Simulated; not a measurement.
# Cl4OsSe4In2Zn, a composed functional: a self-consistent calculation at fixed positions

Program: an electronic-structure code (development build), plane waves with its own PAW datasets. The cell is a stack of two films. It was generated, and needn't be a real material.

## Input

Lengths are in Å, energies in eV and positions fractional. Keys for the starting density, mixing and convergence are left out.

```yaml
crystal:
  lattice:
    - [5.914527, 0.024875, 0.045871]
    - [-0.169701, -5.799866, -0.016283]
    - [0.078796, 0.026057, 10.236831]
  atoms:
    - { symbol: Cl, position: [0.342202, 0.700587, 0.246425] }
    - { symbol: Cl, position: [0.727361, 0.293942, 0.256211] }
    - { symbol: Os, position: [0.565458, 0.525503, 0.097819] }
    - { symbol: Cl, position: [0.896611, 0.771467, 0.097211] }
    - { symbol: Cl, position: [0.296815, 0.256349, 0.105095] }
    - { symbol: Se, position: [0.544818, 0.701558, 0.742062] }
    - { symbol: Se, position: [0.983641, 0.692458, 0.462379] }
    - { symbol: Se, position: [0.027951, 0.23104, 0.72692] }
    - { symbol: Se, position: [0.592665, 0.172862, 0.455426] }
    - { symbol: In, position: [0.314612, 0.96175, 0.618822] }
    - { symbol: Zn, position: [0.300874, 0.459354, 0.910514] }
    - { symbol: In, position: [0.835937, 0.972039, 0.903503] }
kpoints:
  mp_grid: { grid: [3, 3, 2], shift: [0.5, 0.5, 0.0] }
magnetization:
  spin_polarized: false
scf:
  occupations: { method: fermi_dirac }
  lower_state_search: "off"
hamiltonian:
  pseudopotentials: { kind: paw }
  xc:
    exchange: { pbe: { weight: 1.0, kappa: 0.807, mu: 0.2458 } }
    correlation: lda
basis:
  ecutwfc: 420
```

## Result

- Free energy: -52721.0974 eV per cell, -4393.4248 eV per atom (its zero depends on the PAW datasets)
- Energy extrapolated to zero smearing: -52720.9179 eV per cell
- Valence electrons: 146
- k-points at the start of the run: 10
- Spin: not polarised

Electrons near each atom are the smooth valence density's integral over a sphere (radii in Å: Cl 1.28, Os 1.40, Se 1.40, In 1.40, Zn 1.40). The spheres may overlap, only waves up to 11 Å⁻¹ are summed, and the values aren't ionic charges.

| Atom | Electrons |
|---|---|
| Cl 1 | 6.26 |
| Cl 2 | 6.29 |
| Os 3 | 15.03 |
| Cl 4 | 6.32 |
| Cl 5 | 6.44 |
| Se 6 | 15.01 |
| Se 7 | 14.66 |
| Se 8 | 14.96 |
| Se 9 | 14.90 |
| In 10 | 11.51 |
| Zn 11 | 11.19 |
| In 12 | 11.44 |

Long-wave Fourier components of the smooth valence density, as its integral over the cell times exp(-iG·r), in electrons:

| h k l | d, Å | Re | Im |
|---|---|---|---|
| 0 0 1 | 10.236 | 0.71 | 14.3 |
| 1 0 0 | 5.911 | -13.0 | 4.14 |
| 0 1 0 | 5.799 | -6.23 | 4.06 |
| 1 0 1 | 5.153 | 3.51 | 7.66 |
| 0 0 2 | 5.118 | 2.47 | -5.59 |
| 1 0 -1 | 5.085 | -16.4 | -7.87 |
| 0 1 -1 | 5.057 | -18.5 | -14.2 |
| 0 1 1 | 5.035 | -19.0 | 14.2 |
| 1 -1 0 | 4.210 | 14.3 | 6.60 |
| 1 1 0 | 4.072 | 9.60 | 5.10 |
| 1 -1 1 | 3.914 | 8.84 | 40.4 |
| 1 0 2 | 3.899 | -6.88 | 15.1 |
| 1 -1 -1 | 3.874 | 73.5 | 14.3 |
| 0 1 -2 | 3.847 | -0.82 | -0.58 |

This state isn't known to be the ground state.
